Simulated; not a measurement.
# S8Au12Cs4, RPBE: a self-consistent calculation at fixed positions

Program: an electronic-structure code (development build), plane waves with its own PAW datasets. The cell is a crystal's, with a point defect. It was generated, and needn't be a real material.

## Input

Lengths are in Å, energies in eV and positions fractional. Keys for the starting density, mixing and convergence are left out.

```yaml
crystal:
  lattice:
    - [9.213993, 5.141934, 0.047324]
    - [-3.148581, 5.275735, -0.034068]
    - [6.248062, -0.092894, 10.208149]
  atoms:
    - { symbol: S, position: [0.307017, 0.084899, 0.147299] }
    - { symbol: S, position: [0.992017, 0.319063, 0.64952] }
    - { symbol: Au, position: [0.765308, 0.556118, 0.162624] }
    - { symbol: S, position: [0.499234, 0.802104, 0.673868] }
    - { symbol: S, position: [0.491062, 0.154804, 0.352531] }
    - { symbol: S, position: [0.253991, 0.472503, 0.848466] }
    - { symbol: S, position: [0.98555, 0.627001, 0.363921] }
    - { symbol: S, position: [0.739968, 0.933374, 0.836574] }
    - { symbol: Au, position: [0.246808, 0.770219, 0.013368] }
    - { symbol: Au, position: [0.011457, 0.986381, 0.497056] }
    - { symbol: Au, position: [0.765897, 0.243367, 0.022718] }
    - { symbol: Au, position: [0.523968, 0.513773, 0.491436] }
    - { symbol: Au, position: [0.99738, 0.521582, 0.984068] }
    - { symbol: Au, position: [0.507282, 0.99597, 0.009553] }
    - { symbol: Au, position: [0.25736, 0.283201, 0.489] }
    - { symbol: Au, position: [0.778794, 0.815148, 0.500659] }
    - { symbol: Au, position: [0.263407, 0.248251, 0.99022] }
    - { symbol: Au, position: [0.996111, 0.497616, 0.499857] }
    - { symbol: Au, position: [0.738329, 0.755762, 0.011165] }
    - { symbol: S, position: [0.515422, 0.925742, 0.500219] }
    - { symbol: Cs, position: [0.40261, 0.581742, 0.23282] }
    - { symbol: Cs, position: [0.130964, 0.876346, 0.748944] }
    - { symbol: Cs, position: [0.899712, 0.099681, 0.241806] }
    - { symbol: Cs, position: [0.615794, 0.430281, 0.751655] }
kpoints:
  mp_grid: { grid: [2, 3, 2], shift: [0.0, 0.5, 0.5] }
magnetization:
  spin_polarized: false
scf:
  occupations: { method: cold, width: 0.0194 }
  lower_state_search: "off"
hamiltonian:
  pseudopotentials: { kind: paw }
  xc: rpbe
basis:
  ecutwfc: 420
```

## Result

- Free energy: -187928.5276 eV per cell, -7830.3553 eV per atom (its zero depends on the PAW datasets)
- Energy extrapolated to zero smearing: -187928.5276 eV per cell
- Valence electrons: 312
- k-points at the start of the run: 6
- Spin: not polarised

Electrons near each atom are the smooth valence density's integral over a sphere (radii in Å: S 1.32, Au 1.40, Cs 1.40). The spheres may overlap, only waves up to 11 Å⁻¹ are summed, and the values aren't ionic charges.

| Atom | Electrons |
|---|---|
| S 1 | 5.99 |
| S 2 | 5.51 |
| Au 3 | 18.37 |
| S 4 | 5.38 |
| S 5 | 5.36 |
| S 6 | 5.44 |
| S 7 | 6.07 |
| S 8 | 5.31 |
| Au 9 | 17.96 |
| Au 10 | 18.00 |
| Au 11 | 18.19 |
| Au 12 | 17.90 |
| Au 13 | 17.97 |
| Au 14 | 18.37 |
| Au 15 | 17.88 |
| Au 16 | 18.01 |
| Au 17 | 17.75 |
| Au 18 | 18.25 |
| Au 19 | 17.79 |
| S 20 | 5.19 |
| Cs 21 | 6.72 |
| Cs 22 | 6.70 |
| Cs 23 | 6.71 |
| Cs 24 | 6.72 |

Long-wave Fourier components of the smooth valence density, as the integral over the cell of the density times exp(-iG·r), in electrons:

| h k l | d, Å | Re | Im |
|---|---|---|---|
| 0 0 1 | 10.167 | 19.4 | -15.7 |
| 1 0 1 | 9.396 | -4.06 | 6.50 |
| 1 0 0 | 9.329 | 13.0 | 15.9 |
| 0 1 -1 | 5.896 | 9.11 | -5.38 |
| 0 1 0 | 5.861 | -19.8 | 11.4 |
| 1 0 2 | 5.724 | 34.0 | -0.86 |
| 1 0 -1 | 5.680 | -28.8 | 2.01 |
| 1 -1 1 | 5.375 | -79.5 | -13.5 |
| 2 0 1 | 5.273 | -48.8 | 14.8 |
| 1 1 0 | 5.241 | -48.7 | -4.74 |
| 0 0 2 | 5.083 | 136 | -13.0 |
| 1 -1 2 | 4.779 | -2.79 | 11.9 |
| 1 -1 0 | 4.725 | 16.1 | -6.81 |
| 2 0 2 | 4.698 | -1.14 | 17.6 |

This state isn't known to be the ground state.
